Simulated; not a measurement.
# Cr2N2, PBE: a self-consistent calculation at fixed positions

Program: an electronic-structure code (development build), plane waves with its own PAW datasets. The cell is a known structure type with other elements put in, at an estimated volume. It was generated, and needn't be a real material.

## Input

Lengths are in Å, energies in eV and positions fractional. Keys for the starting density, mixing and convergence are left out.

```yaml
crystal:
  lattice:
    - [1.456078, 2.522, 0.0]
    - [-1.456078, 2.522, 0.0]
    - [0.0, 0.0, 4.730879]
  atoms:
    - { symbol: Cr, position: [0.3333, 0.3334, 0.0], spin: 1.75, spin_axis: [0.0, 0.0, 1.0] }
    - { symbol: Cr, position: [0.6666, 0.6667, 0.5], spin: 1.75, spin_axis: [0.86603, 0.0, -0.5] }
    - { symbol: "N", position: [0.3333, 0.3334, 0.375] }
    - { symbol: "N", position: [0.6666, 0.6667, 0.875] }
kpoints:
  mp_grid: { grid: [7, 7, 4], shift: [0.0, 0.0, 0.5] }
magnetization:
  noncollinear: true
  spin_orbit: false
scf:
  occupations: { method: methfessel_paxton, width: 0.1049 }
hamiltonian:
  pseudopotentials: { kind: paw }
  xc: pbe
basis:
  ecutwfc: 420
```

## Result

The moments were held by a constraint that the input above leaves out: spin_locking {"lock_directions": true}.

- Free energy: -7523.7337 eV per cell, -1880.9334 eV per atom (its zero depends on the PAW datasets)
- Energy extrapolated to zero smearing: -7523.7340 eV per cell
- Valence electrons: 38
- k-points at the start of the run: 32
- Spin: spinor wavefunctions
- Total spin moment of the cell: about (0.9, 0.0, 0.5) μB

Electrons near each atom are the smooth valence density's integral over a sphere (radii in Å: Cr 1.40, N 1.02). The spheres may overlap, only waves up to 11 Å⁻¹ are summed, and the values aren't ionic charges. The spin moments are the program's own, under a smooth weight round each atom that overlaps its neighbours', so an atom can show some of a neighbour's spin and they needn't add up to the total.

| Atom | Electrons | Spin moment (x, y, z), μB |
|---|---|---|
| Cr 1 | 15.52 | -0.01, 0.00, 0.98 |
| Cr 2 | 15.52 | 0.85, 0.00, -0.50 |
| N 3 | 5.45 | 0.22, 0.00, -0.05 |
| N 4 | 5.45 | 0.07, 0.00, 0.22 |

Long-wave Fourier components of the smooth valence density, as the integral over the cell of the density times exp(-iG·r), in electrons:

| h k l | d, Å | Re | Im |
|---|---|---|---|
| 0 1 0 | 2.522 | -11.2 | 0.00 |
| 1 0 0 | 2.522 | -11.2 | 0.00 |
| 1 1 0 | 2.522 | -11.2 | 0.00 |
| 0 0 2 | 2.365 | 15.7 | 5.45 |
| 0 1 1 | 2.225 | -3.10 | -9.75 |
| 0 1 -1 | 2.225 | 3.09 | -9.75 |
| 1 0 1 | 2.225 | -3.09 | -9.75 |
| 1 0 -1 | 2.225 | 3.10 | -9.75 |
| 1 1 1 | 2.225 | 3.09 | 9.75 |
| 1 1 -1 | 2.225 | -3.09 | 9.75 |
| 0 1 2 | 1.725 | -5.56 | -1.55 |
| 0 1 -2 | 1.725 | -5.56 | 1.55 |
| 1 0 2 | 1.725 | -5.56 | -1.55 |
| 1 0 -2 | 1.725 | -5.56 | 1.55 |
